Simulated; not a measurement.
# ReO6MgSr2, PBE: a self-consistent calculation at fixed positions

Program: an electronic-structure code (development build), plane waves with its own PAW datasets. The cell is strained, with displaced atoms. It was generated, and needn't be a real material.

## Input

Lengths are in Å, energies in eV and positions fractional. Keys for the starting density, mixing and convergence are left out.

```yaml
crystal:
  lattice:
    - [0.03806, 5.583441, 0.01061]
    - [5.593902, 0.03806, -0.020006]
    - [2.830208, 2.803205, -3.968064]
  atoms:
    - { symbol: Re, position: [0.000154, 0.993468, 0.009268] }
    - { symbol: O, position: [0.246863, 0.242726, 0.003438] }
    - { symbol: O, position: [0.240844, 0.753182, 0.003456] }
    - { symbol: O, position: [0.751537, 0.742385, 0.002291] }
    - { symbol: O, position: [0.757914, 0.247686, 0.996638] }
    - { symbol: Mg, position: [0.502095, 0.492279, 0.999475] }
    - { symbol: O, position: [0.24275, 0.239242, 0.515704] }
    - { symbol: O, position: [0.75191, 0.749257, 0.508975] }
    - { symbol: Sr, position: [0.747728, 0.259659, 0.496993] }
    - { symbol: Sr, position: [0.251761, 0.74869, 0.503923] }
kpoints:
  mp_grid: { grid: [4, 4, 5], shift: [0.5, 0.5, 0.5] }
magnetization:
  spin_polarized: false
scf:
  occupations: { method: fermi_dirac }
  lower_state_search: "off"
hamiltonian:
  pseudopotentials: { kind: paw }
  xc: pbe
basis:
  ecutwfc: 420
```

## Result

- Free energy: -23294.5168 eV per cell, -2329.4517 eV per atom (its zero depends on the PAW datasets)
- Energy extrapolated to zero smearing: -23294.4452 eV per cell
- Valence electrons: 81
- k-points at the start of the run: 40
- Spin: not polarised

Electrons near each atom are the smooth valence density's integral over a sphere (radii in Å: Re 1.40, O 0.95, Mg 1.40, Sr 1.40). The spheres may overlap, only waves up to 11 Å⁻¹ are summed, and the values aren't ionic charges.

| Atom | Electrons |
|---|---|
| Re 1 | 14.43 |
| O 2 | 5.73 |
| O 3 | 5.75 |
| O 4 | 5.70 |
| O 5 | 5.74 |
| Mg 6 | 10.19 |
| O 7 | 5.72 |
| O 8 | 5.72 |
| Sr 9 | 8.03 |
| Sr 10 | 8.03 |

Long-wave Fourier components of the smooth valence density, as its integral over the cell times exp(-iG·r), in electrons:

| h k l | d, Å | Re | Im |
|---|---|---|---|
| 0 1 1 | 4.586 | 3.15 | -0.62 |
| 1 0 0 | 4.573 | 3.58 | 0.15 |
| 1 0 1 | 4.556 | 3.52 | -0.52 |
| 0 1 0 | 4.555 | 2.73 | 0.07 |
| 1 1 1 | 3.979 | 16.1 | -0.14 |
| 0 0 1 | 3.963 | 16.2 | 0.09 |
| 1 -1 0 | 3.925 | 16.2 | -1.96 |
| 1 1 2 | 2.811 | 14.3 | 0.22 |
| 1 1 0 | 2.805 | 14.2 | -0.57 |
| 1 -1 -1 | 2.800 | 14.2 | -0.85 |
| 0 2 1 | 2.797 | 14.1 | -0.24 |
| 2 0 1 | 2.792 | 14.1 | -0.98 |
| 1 -1 1 | 2.778 | 14.0 | -0.67 |
| 1 2 2 | 2.400 | -0.59 | -0.78 |

This state isn't known to be the ground state.
